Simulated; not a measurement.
# MnInNi2, r2SCAN: a self-consistent calculation at fixed positions

Program: an electronic-structure code (development build), plane waves with its own PAW datasets. The cell is strained, with displaced atoms. It was generated, and needn't be a real material.

## Input

Lengths are in Å, energies in eV and positions fractional. Keys for the starting density, mixing and convergence are left out.

```yaml
crystal:
  lattice:
    - [0.031905, 2.989326, 2.979878]
    - [3.048473, 0.050326, 2.961457]
    - [3.021302, 2.943734, 0.077497]
  atoms:
    - { symbol: Mn, position: [0.510348, 0.43909, 0.51676] }
    - { symbol: In, position: [0.970304, 0.01959, 0.959822] }
    - { symbol: Ni, position: [0.267761, 0.267849, 0.235163] }
    - { symbol: Ni, position: [0.684204, 0.764939, 0.777187] }
kpoints:
  mp_grid: { grid: [5, 5, 5], shift: [0.5, 0.5, 0.5] }
magnetization:
  spin_polarized: false
scf:
  occupations: { method: fermi_dirac, width: 0.1078 }
  lower_state_search: "off"
hamiltonian:
  pseudopotentials: { kind: paw }
  xc: r2scan
basis:
  ecutwfc: 500
```

## Result

- Free energy: -21204.4794 eV per cell, -5301.1199 eV per atom (its zero depends on the PAW datasets)
- Energy extrapolated to zero smearing: -21204.3267 eV per cell
- Valence electrons: 64
- k-points at the start of the run: 63
- Spin: not polarised

Electrons near each atom are the smooth valence density's integral over a sphere (radii in Å: Mn 1.40, In 1.40, Ni 1.38). The spheres may overlap, only waves up to 11 Å⁻¹ are summed, and the values aren't ionic charges.

| Atom | Electrons |
|---|---|
| Mn 1 | 14.65 |
| In 2 | 11.94 |
| Ni 3 | 17.97 |
| Ni 4 | 17.97 |

Long-wave Fourier components of the smooth valence density, as its integral over the cell times exp(-iG·r), in electrons:

| h k l | d, Å | Re | Im |
|---|---|---|---|
| 1 1 1 | 3.484 | 1.12 | 0.31 |
| 1 0 0 | 3.435 | -10.4 | 1.17 |
| 0 1 0 | 3.404 | -2.30 | -5.21 |
| 0 0 1 | 3.363 | 0.79 | 3.11 |
| 0 1 1 | 3.018 | -9.31 | 7.75 |
| 1 0 1 | 2.940 | -9.81 | -1.60 |
| 1 1 0 | 2.930 | -8.85 | 2.46 |
| 1 2 1 | 2.124 | 33.3 | 3.38 |
| 2 1 1 | 2.110 | 32.1 | 6.80 |
| 1 1 2 | 2.107 | 33.9 | 2.92 |
| 1 -1 0 | 2.105 | 32.3 | 3.46 |
| 1 0 -1 | 2.082 | 32.4 | 3.75 |
| 0 1 -1 | 2.042 | 32.3 | 0.43 |
| 1 2 2 | 1.827 | -2.52 | -1.39 |

This state isn't known to be the ground state.
